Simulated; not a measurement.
# La4Co2O8, PBE: a self-consistent calculation at fixed positions

Program: an electronic-structure code (development build), plane waves with its own PAW datasets. The cell matches entry 2002265 of the Crystallography Open Database, at 0.983 times its volume per atom.

## Input

Lengths are in Å, energies in eV and positions fractional. Keys for the starting density, mixing and convergence are left out.

```yaml
crystal:
  lattice:
    - [-5.457869, 0.0, 0.0]
    - [0.0, -5.455881, 0.0]
    - [0.0, 2.72794, 6.23728]
  atoms:
    - { symbol: La, position: [0.9997, 0.3612, 0.7224] }
    - { symbol: La, position: [0.5003, 0.8612, 0.7224] }
    - { symbol: La, position: [0.4997, 0.1388, 0.2776] }
    - { symbol: La, position: [0.0003, 0.6388, 0.2776] }
    - { symbol: Co, position: [0.0, 0.0, 0.0] }
    - { symbol: Co, position: [0.5, 0.5, 0.0] }
    - { symbol: O, position: [0.75, 0.7589, 0.0178] }
    - { symbol: O, position: [0.25, 0.7411, 0.9822] }
    - { symbol: O, position: [0.25, 0.2411, 0.9822] }
    - { symbol: O, position: [0.75, 0.2589, 0.0178] }
    - { symbol: O, position: [0.9937, 0.162, 0.324] }
    - { symbol: O, position: [0.5063, 0.662, 0.324] }
    - { symbol: O, position: [0.4937, 0.338, 0.676] }
    - { symbol: O, position: [0.0063, 0.838, 0.676] }
kpoints:
  mp_grid: { grid: [4, 4, 3], shift: [0.5, 0.0, 0.0] }
magnetization:
  spin_polarized: false
scf:
  occupations: { method: fermi_dirac, width: 0.0109 }
  lower_state_search: "off"
hamiltonian:
  pseudopotentials: { kind: paw }
  xc: pbe
total_charge: 1
basis:
  ecutwfc: 420
```

## Result

- Free energy: -39821.9406 eV per cell, -2844.4243 eV per atom (its zero depends on the PAW datasets)
- Energy extrapolated to zero smearing: -39821.9369 eV per cell
- Valence electrons: 125
- k-points at the start of the run: 14
- Spin: not polarised

Electrons near each atom are the smooth valence density's integral over a sphere (radii in Å: La 1.40, Co 1.39, O 0.95). The spheres may overlap, only waves up to 11 Å⁻¹ are summed, and the values aren't ionic charges.

| Atom | Electrons |
|---|---|
| La 1 | 8.16 |
| La 2 | 8.16 |
| La 3 | 8.16 |
| La 4 | 8.16 |
| Co 5 | 17.55 |
| Co 6 | 17.55 |
| O 7 | 5.71 |
| O 8 | 5.71 |
| O 9 | 5.71 |
| O 10 | 5.71 |
| O 11 | 5.60 |
| O 12 | 5.60 |
| O 13 | 5.60 |
| O 14 | 5.60 |

Long-wave Fourier components of the smooth valence density, as its integral over the cell times exp(-iG·r), in electrons:

| h k l | d, Å | Re | Im |
|---|---|---|---|
| 0 0 1 | 6.237 | 38.0 | 0.00 |
| 1 0 1 | 4.107 | 3.06 | 0.00 |
| 1 0 -1 | 4.107 | -3.06 | 0.00 |
| 1 1 0 | 3.686 | 23.9 | 0.00 |
| 1 1 -1 | 3.686 | 23.9 | 0.00 |
| 1 -1 0 | 3.686 | 23.9 | 0.00 |
| 1 -1 1 | 3.686 | 23.9 | 0.00 |
| 0 0 2 | 3.119 | 16.2 | 0.00 |
| 1 1 1 | 2.828 | 19.5 | 0.00 |
| 1 -1 -1 | 2.828 | 19.5 | 0.00 |
| 1 1 -2 | 2.828 | 19.5 | 0.00 |
| 1 -1 2 | 2.828 | 19.5 | 0.00 |
| 2 0 0 | 2.729 | 37.4 | 0.00 |
| 0 2 -1 | 2.728 | 37.4 | 0.00 |

This state isn't known to be the ground state.
